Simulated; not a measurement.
# Mg4Gd2, PBE: a self-consistent calculation at fixed positions

Program: an electronic-structure code (development build), plane waves with its own PAW datasets. The cell is strained, with displaced atoms. It was generated, and needn't be a real material.

## Input

Lengths are in Å, energies in eV and positions fractional. Keys for the starting density, mixing and convergence are left out.

```yaml
crystal:
  lattice:
    - [0.002886, 4.11903, 4.144704]
    - [4.10089, 0.016329, 4.131261]
    - [4.111015, 4.115713, 0.006204]
  atoms:
    - { symbol: Mg, position: [0.625165, 0.648131, 0.591791] }
    - { symbol: Mg, position: [0.138401, 0.642967, 0.60657] }
    - { symbol: Mg, position: [0.653878, 0.638114, 0.155673] }
    - { symbol: Mg, position: [0.644438, 0.105747, 0.624325] }
    - { symbol: Gd, position: [0.971938, 0.010354, 0.013974] }
    - { symbol: Gd, position: [0.308143, 0.203504, 0.241668] }
kpoints:
  mp_grid: { grid: [4, 4, 4], shift: [0.5, 0.0, 0.0] }
magnetization:
  spin_polarized: false
scf:
  occupations: { method: fermi_dirac }
  lower_state_search: "off"
hamiltonian:
  pseudopotentials: { kind: paw }
  xc: pbe
basis:
  ecutwfc: 420
```

## Result

- Free energy: -26345.2316 eV per cell, -4390.8719 eV per atom (its zero depends on the PAW datasets)
- Energy extrapolated to zero smearing: -26344.3967 eV per cell
- Valence electrons: 76
- k-points at the start of the run: 32
- Spin: not polarised

Electrons near each atom are the smooth valence density's integral over a sphere (radii in Å: Mg 1.40, Gd 1.40). The spheres may overlap, only waves up to 11 Å⁻¹ are summed, and the values aren't ionic charges.

| Atom | Electrons |
|---|---|
| Mg 1 | 9.14 |
| Mg 2 | 9.07 |
| Mg 3 | 9.14 |
| Mg 4 | 9.09 |
| Gd 5 | 15.89 |
| Gd 6 | 15.91 |

Long-wave Fourier components of the smooth valence density, as its integral over the cell times exp(-iG·r), in electrons:

| h k l | d, Å | Re | Im |
|---|---|---|---|
| 1 1 1 | 4.763 | -0.49 | 6.59 |
| 1 0 0 | 4.758 | -1.77 | 2.55 |
| 0 0 1 | 4.753 | -0.29 | -6.53 |
| 0 1 0 | 4.737 | 9.02 | 0.30 |
| 1 1 0 | 4.135 | -1.78 | 2.66 |
| 1 0 1 | 4.109 | 4.04 | 4.91 |
| 0 1 1 | 4.104 | 2.36 | -6.83 |
| 2 1 1 | 2.922 | 18.2 | -6.12 |
| 1 0 -1 | 2.916 | 19.1 | -2.52 |
| 1 2 1 | 2.910 | 19.0 | -2.90 |
| 1 1 2 | 2.909 | 22.1 | 2.31 |
| 0 1 -1 | 2.908 | 19.6 | -2.93 |
| 1 -1 0 | 2.899 | 18.0 | -1.94 |
| 2 1 0 | 2.494 | 24.1 | 15.7 |

This state isn't known to be the ground state.
